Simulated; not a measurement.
# NaGa2, a composed functional: a self-consistent calculation at fixed positions

Program: an electronic-structure code (development build), plane waves with its own PAW datasets. The cell is a known structure type with other elements put in, at an estimated volume. It was generated, and needn't be a real material.

## Input

Lengths are in Å, energies in eV and positions fractional. Keys for the starting density, mixing and convergence are left out.

```yaml
crystal:
  lattice:
    - [3.909415, 0.0, 0.0]
    - [-1.954708, 3.385655, 0.0]
    - [0.0, 0.0, 3.948418]
  atoms:
    - { symbol: Na, position: [0.0, 0.0, 0.0] }
    - { symbol: Ga, position: [0.33333, 0.66667, 0.5] }
    - { symbol: Ga, position: [0.66666, 0.33333, 0.5] }
kpoints:
  mp_grid: { grid: [5, 5, 5], shift: [0.0, 0.0, 0.0] }
magnetization:
  spin_polarized: false
scf:
  occupations: { method: tetrahedron }
  lower_state_search: "off"
hamiltonian:
  pseudopotentials: { kind: paw }
  xc: { exchange: pbe, correlation: lyp }
basis:
  ecutwfc: 420
```

## Result

- Free energy: -9053.0487 eV per cell, -3017.6829 eV per atom (its zero depends on the PAW datasets)
- Valence electrons: 35
- k-points at the start of the run: 15
- Spin: not polarised

Electrons near each atom are the smooth valence density's integral over a sphere (radii in Å: Na 1.40, Ga 1.40). The spheres may overlap, only waves up to 11 Å⁻¹ are summed, and the values aren't ionic charges.

| Atom | Electrons |
|---|---|
| Na 1 | 8.42 |
| Ga 2 | 12.52 |
| Ga 3 | 12.52 |

Long-wave Fourier components of the smooth valence density, as its integral over the cell times exp(-iG·r), in electrons:

| h k l | d, Å | Re | Im |
|---|---|---|---|
| 0 0 1 | 3.948 | -13.5 | 0.00 |
| 0 1 0 | 3.386 | -2.73 | 0.00 |
| 1 -1 0 | 3.386 | -2.73 | 0.00 |
| 1 0 0 | 3.386 | -2.73 | 0.00 |
| 0 1 1 | 2.570 | 14.5 | 0.00 |
| 0 1 -1 | 2.570 | 14.5 | 0.00 |
| 1 0 1 | 2.570 | 14.5 | 0.00 |
| 1 0 -1 | 2.570 | 14.5 | 0.00 |
| 1 -1 1 | 2.570 | 14.5 | 0.00 |
| 1 -1 -1 | 2.570 | 14.5 | 0.00 |
| 0 0 2 | 1.974 | 19.1 | 0.00 |
| 1 -2 0 | 1.955 | 18.6 | 0.00 |
| 1 1 0 | 1.955 | 18.6 | 0.00 |
| 2 -1 0 | 1.955 | 18.6 | 0.00 |

This state isn't known to be the ground state.
